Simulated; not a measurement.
# Th2Si4Mn4, a composed functional +U: a self-consistent calculation at fixed positions

Program: an electronic-structure code (development build), plane waves with its own PAW datasets. The cell is strained, with displaced atoms. It was generated, and needn't be a real material.

## Input

Lengths are in Å, energies in eV and positions fractional. Keys for the starting density, mixing and convergence are left out.

```yaml
crystal:
  lattice:
    - [-2.043182, 2.204366, 5.05376]
    - [3.922462, -0.040709, -0.047209]
    - [-0.081418, 8.256273, 0.183853]
  atoms:
    - { symbol: Th, position: [0.032916, 0.044939, 0.995575] }
    - { symbol: Th, position: [0.017124, 0.057572, 0.494062] }
    - { symbol: Si, position: [0.747268, 0.400009, 0.315053] }
    - { symbol: Si, position: [0.797271, 0.414479, 0.807842] }
    - { symbol: Si, position: [0.225973, 0.68435, 0.223234] }
    - { symbol: Si, position: [0.207088, 0.655044, 0.731803] }
    - { symbol: Mn, position: [0.495651, 0.227928, 0.600925] }
    - { symbol: Mn, position: [0.51775, 0.286742, 0.135646] }
    - { symbol: Mn, position: [0.506351, 0.737555, 0.842323] }
    - { symbol: Mn, position: [0.487085, 0.737704, 0.376102] }
kpoints:
  mp_grid: { grid: [4, 5, 3], shift: [0.0, 0.5, 0.5] }
magnetization:
  spin_polarized: false
scf:
  occupations: { method: fermi_dirac }
  lower_state_search: "off"
hamiltonian:
  pseudopotentials: { kind: paw }
  xc: { exchange: slater, correlation: pbe }
  hubbard:
    projectors: all-electron-ortho-atomic
    sites: [{ species: Mn, l: d, u_eff: 3.08 }]
basis:
  ecutwfc: 420
```

## Result

- Free energy: -43158.9542 eV per cell, -4315.8954 eV per atom (its zero depends on the PAW datasets)
- Energy extrapolated to zero smearing: -43158.7718 eV per cell
- Valence electrons: 100
- k-points at the start of the run: 31
- Spin: not polarised

Electrons near each atom are the smooth valence density's integral over a sphere (radii in Å: Th 1.40, Si 1.40, Mn 1.40). The spheres may overlap, only waves up to 11 Å⁻¹ are summed, and the values aren't ionic charges.

| Atom | Electrons |
|---|---|
| Th 1 | 8.64 |
| Th 2 | 8.66 |
| Si 3 | 4.02 |
| Si 4 | 3.84 |
| Si 5 | 3.83 |
| Si 6 | 4.24 |
| Mn 7 | 14.89 |
| Mn 8 | 14.82 |
| Mn 9 | 14.75 |
| Mn 10 | 14.95 |

Eigenvalues of the Hubbard occupation matrices (for one spin):

- Mn 7 3d: 0.29 0.61 0.62 0.71 0.78
- Mn 8 3d: 0.51 0.54 0.57 0.66 0.74
- Mn 9 3d: 0.36 0.54 0.60 0.74 0.77
- Mn 10 3d: 0.40 0.57 0.62 0.67 0.76

Long-wave Fourier components of the smooth valence density, as its integral over the cell times exp(-iG·r), in electrons:

| h k l | d, Å | Re | Im |
|---|---|---|---|
| 0 0 1 | 7.500 | -4.34 | -0.37 |
| 1 0 1 | 5.292 | 4.48 | 2.54 |
| 1 0 0 | 4.979 | -34.9 | -1.90 |
| 1 0 2 | 3.874 | 11.2 | -0.14 |
| 0 0 2 | 3.750 | 2.59 | 2.01 |
| 1 -1 0 | 3.678 | 6.55 | 0.23 |
| 0 1 0 | 3.619 | 2.88 | -1.94 |
| 1 -1 1 | 3.538 | -0.88 | -1.96 |
| 1 0 -1 | 3.524 | 3.50 | 0.39 |
| 0 1 1 | 3.461 | -5.89 | 2.87 |
| 1 -1 -1 | 3.109 | 5.79 | 0.04 |
| 0 1 -1 | 3.090 | 0.50 | -1.90 |
| 1 -1 2 | 2.870 | -29.5 | -2.91 |
| 0 1 2 | 2.815 | -27.9 | -9.44 |

This state isn't known to be the ground state.
